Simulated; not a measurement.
# Pr3O3Tl3, a composed functional: a self-consistent calculation at fixed positions

Program: an electronic-structure code (development build), plane waves with its own PAW datasets. The cell is a known structure type with other elements put in, at an estimated volume. It was generated, and needn't be a real material.

## Input

Lengths are in Å, energies in eV and positions fractional. Keys for the starting density, mixing and convergence are left out.

```yaml
crystal:
  lattice:
    - [3.830954, 6.635406, 0.0]
    - [-3.830954, 6.635406, 0.0]
    - [0.0, 0.0, 3.870162]
  atoms:
    - { symbol: Pr, position: [0.585, 0.415, 0.5] }
    - { symbol: Pr, position: [0.415, 0.0, 0.5] }
    - { symbol: Pr, position: [0.0, 0.585, 0.5] }
    - { symbol: O, position: [0.0, 0.0, 0.5] }
    - { symbol: O, position: [0.3333, 0.3334, 0.0] }
    - { symbol: O, position: [0.6667, 0.6666, 0.0] }
    - { symbol: Tl, position: [0.245, 0.755, 0.0] }
    - { symbol: Tl, position: [0.755, 0.0, 0.0] }
    - { symbol: Tl, position: [0.0, 0.245, 0.0] }
kpoints:
  mp_grid: { grid: [3, 3, 5], shift: [0.0, 0.0, 0.5] }
magnetization:
  spin_polarized: false
scf:
  occupations: { method: fermi_dirac }
  lower_state_search: "off"
hamiltonian:
  pseudopotentials: { kind: paw }
  xc: { exchange: { rpw86: 0.39, rpbe: 0.61 }, correlation: lda }
basis:
  ecutwfc: 420
```

## Result

- Free energy: -57571.0699 eV per cell, -6396.7855 eV per atom (its zero depends on the PAW datasets)
- Energy extrapolated to zero smearing: -57570.3490 eV per cell
- Valence electrons: 96
- k-points at the start of the run: 12
- Spin: not polarised

Electrons near each atom are the smooth valence density's integral over a sphere (radii in Å: Pr 1.40, O 0.95, Tl 1.40). The spheres may overlap, only waves up to 11 Å⁻¹ are summed, and the values aren't ionic charges.

| Atom | Electrons |
|---|---|
| Pr 1 | 10.41 |
| Pr 2 | 10.41 |
| Pr 3 | 10.41 |
| O 4 | 5.49 |
| O 5 | 5.50 |
| O 6 | 5.50 |
| Tl 7 | 11.39 |
| Tl 8 | 11.39 |
| Tl 9 | 11.39 |

Long-wave Fourier components of the smooth valence density, as its integral over the cell times exp(-iG·r), in electrons:

| h k l | d, Å | Re | Im |
|---|---|---|---|
| 0 1 0 | 6.635 | 4.31 | 0.00 |
| 1 1 0 | 6.635 | 4.32 | 0.00 |
| 1 0 0 | 6.635 | 4.32 | 0.00 |
| 0 0 1 | 3.870 | 8.86 | 0.00 |
| 1 2 0 | 3.831 | -2.14 | 2.57 |
| 1 -1 0 | 3.831 | -2.14 | 2.57 |
| 2 1 0 | 3.831 | -2.14 | -2.57 |
| 0 1 1 | 3.343 | 3.09 | 0.00 |
| 0 1 -1 | 3.343 | 3.09 | 0.00 |
| 1 0 1 | 3.343 | 3.09 | 0.00 |
| 1 0 -1 | 3.343 | 3.09 | 0.00 |
| 1 1 1 | 3.343 | 3.09 | 0.00 |
| 1 1 -1 | 3.343 | 3.09 | 0.00 |
| 0 2 0 | 3.318 | 4.84 | 0.00 |

This state isn't known to be the ground state.
